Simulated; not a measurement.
# Zn2Cr4S8, PBE: a self-consistent calculation at fixed positions

Program: an electronic-structure code (development build), plane waves with its own PAW datasets. The cell is strained, with displaced atoms. It was generated, and needn't be a real material.

## Input

Lengths are in Å, energies in eV and positions fractional. Keys for the starting density, mixing and convergence are left out.

```yaml
crystal:
  lattice:
    - [-0.011249, 5.121519, 5.05645]
    - [5.014985, 0.006677, 5.038523]
    - [5.061031, 5.149638, -0.039368]
  atoms:
    - { symbol: Zn, position: [0.137706, 0.112684, 0.118967] }
    - { symbol: Zn, position: [0.870731, 0.875454, 0.88442] }
    - { symbol: Cr, position: [0.493405, 0.491912, 0.509068] }
    - { symbol: Cr, position: [0.987003, 0.493058, 0.513652] }
    - { symbol: Cr, position: [0.49623, 0.487398, 0.003263] }
    - { symbol: Cr, position: [0.494064, 0.990586, 0.49954] }
    - { symbol: S, position: [0.266112, 0.255377, 0.256254] }
    - { symbol: S, position: [0.274327, 0.749881, 0.731512] }
    - { symbol: S, position: [0.260775, 0.268871, 0.71578] }
    - { symbol: S, position: [0.727162, 0.297536, 0.746465] }
    - { symbol: S, position: [0.712586, 0.275803, 0.263597] }
    - { symbol: S, position: [0.755485, 0.745112, 0.726574] }
    - { symbol: S, position: [0.268784, 0.729288, 0.249226] }
    - { symbol: S, position: [0.744496, 0.747497, 0.273965] }
kpoints:
  mp_grid: { grid: [3, 3, 3], shift: [0.5, 0.5, 0.5] }
magnetization:
  spin_polarized: false
scf:
  occupations: { method: fermi_dirac, width: 0.0747 }
  lower_state_search: "off"
hamiltonian:
  pseudopotentials: { kind: paw }
  xc: pbe
basis:
  ecutwfc: 420
```

## Result

- Free energy: -27370.6183 eV per cell, -1955.0442 eV per atom (its zero depends on the PAW datasets)
- Energy extrapolated to zero smearing: -27370.3560 eV per cell
- Valence electrons: 128
- k-points at the start of the run: 14
- Spin: not polarised

Electrons near each atom are the smooth valence density's integral over a sphere (radii in Å: Zn 1.40, Cr 1.40, S 1.32). The spheres may overlap, only waves up to 11 Å⁻¹ are summed, and the values aren't ionic charges.

| Atom | Electrons |
|---|---|
| Zn 1 | 11.36 |
| Zn 2 | 11.35 |
| Cr 3 | 13.42 |
| Cr 4 | 13.33 |
| Cr 5 | 13.37 |
| Cr 6 | 13.33 |
| S 7 | 5.39 |
| S 8 | 5.40 |
| S 9 | 5.40 |
| S 10 | 5.48 |
| S 11 | 5.35 |
| S 12 | 5.35 |
| S 13 | 5.37 |
| S 14 | 5.38 |

Long-wave Fourier components of the smooth valence density, as its integral over the cell times exp(-iG·r), in electrons:

| h k l | d, Å | Re | Im |
|---|---|---|---|
| 0 0 1 | 5.910 | -12.6 | 1.15 |
| 1 0 0 | 5.867 | -14.4 | -0.70 |
| 1 1 1 | 5.849 | 13.0 | 2.16 |
| 0 1 0 | 5.839 | -12.7 | -0.53 |
| 1 0 1 | 5.132 | -0.09 | 0.85 |
| 1 1 0 | 5.067 | -0.22 | -0.08 |
| 0 1 1 | 5.043 | 1.82 | -2.64 |
| 0 1 -1 | 3.613 | 18.5 | 1.90 |
| 1 1 2 | 3.609 | -18.5 | 0.64 |
| 2 1 1 | 3.598 | -18.4 | 0.26 |
| 1 0 -1 | 3.595 | 18.6 | -1.80 |
| 1 -1 0 | 3.585 | 18.8 | -3.66 |
| 1 2 1 | 3.554 | -18.4 | -0.41 |
| 1 0 2 | 3.099 | -30.3 | 0.15 |

This state isn't known to be the ground state.
